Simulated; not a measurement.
# Cr2As2, r2SCAN: a self-consistent calculation at fixed positions

Program: an electronic-structure code (development build), plane waves with its own PAW datasets. The cell is a known structure type with other elements put in, at an estimated volume. It was generated, and needn't be a real material.

## Input

Lengths are in Å, energies in eV and positions fractional. Keys for the starting density, mixing and convergence are left out.

```yaml
crystal:
  lattice:
    - [5.06709574, 2.53354787, 2.53354787]
    - [2.53354787, 5.06709574, 2.53354787]
    - [2.53354787, 2.53354787, 5.06709574]
  atoms:
    - { symbol: Cr, position: [0.0, 0.0, 0.0], spin: 3.0 }
    - { symbol: Cr, position: [0.5, 0.5, 0.5], spin: 3.0 }
    - { symbol: As, position: [0.25, 0.25, 0.25] }
    - { symbol: As, position: [0.75, 0.75, 0.75] }
kpoints:
  mp_grid: { grid: [6, 6, 6], shift: [0.5, 0.5, 0.5] }
magnetization:
  spin_polarized: true
scf:
  occupations: { method: gaussian, width: 0.0214 }
hamiltonian:
  pseudopotentials: { kind: paw }
  xc: r2scan
basis:
  ecutwfc: 500
```

## Result

- Free energy: -16495.6626 eV per cell, -4123.9157 eV per atom (its zero depends on the PAW datasets)
- Energy extrapolated to zero smearing: -16495.6625 eV per cell
- Valence electrons: 58
- k-points at the start of the run: 28
- Spin: collinear
- Total spin moment of the cell: about 6.0 μB

Electrons near each atom are the smooth valence density's integral over a sphere (radii in Å: Cr 1.40, As 1.40). The spheres may overlap, only waves up to 11 Å⁻¹ are summed, and the values aren't ionic charges. The spin moments are the program's own, from other spheres that don't overlap.

| Atom | Electrons | Spin moment, μB |
|---|---|---|
| Cr 1 | 13.33 | 2.98 |
| Cr 2 | 13.33 | 2.98 |
| As 3 | 14.41 | -0.18 |
| As 4 | 14.41 | -0.18 |

Long-wave Fourier components of the smooth valence density, as the integral over the cell of the density times exp(-iG·r), in electrons:

| h k l | d, Å | Re | Im |
|---|---|---|---|
| 0 1 1 | 2.925 | -1.42 | 0.00 |
| 1 0 1 | 2.925 | -1.42 | 0.00 |
| 1 1 0 | 2.925 | -1.42 | 0.00 |
| 2 2 2 | 2.925 | -1.42 | 0.00 |
| 1 1 2 | 2.534 | 34.4 | 0.00 |
| 1 2 1 | 2.534 | 34.4 | 0.00 |
| 2 1 1 | 2.534 | 34.4 | 0.00 |
| 2 3 3 | 1.792 | 24.4 | 0.00 |
| 0 1 -1 | 1.792 | 24.4 | 0.00 |
| 1 0 -1 | 1.792 | 24.4 | 0.00 |
| 1 -1 0 | 1.792 | 24.4 | 0.00 |
| 3 2 3 | 1.792 | 24.4 | 0.00 |
| 3 3 2 | 1.792 | 24.4 | 0.00 |
| 1 2 3 | 1.528 | -0.99 | 0.00 |

This state isn't known to be the ground state.
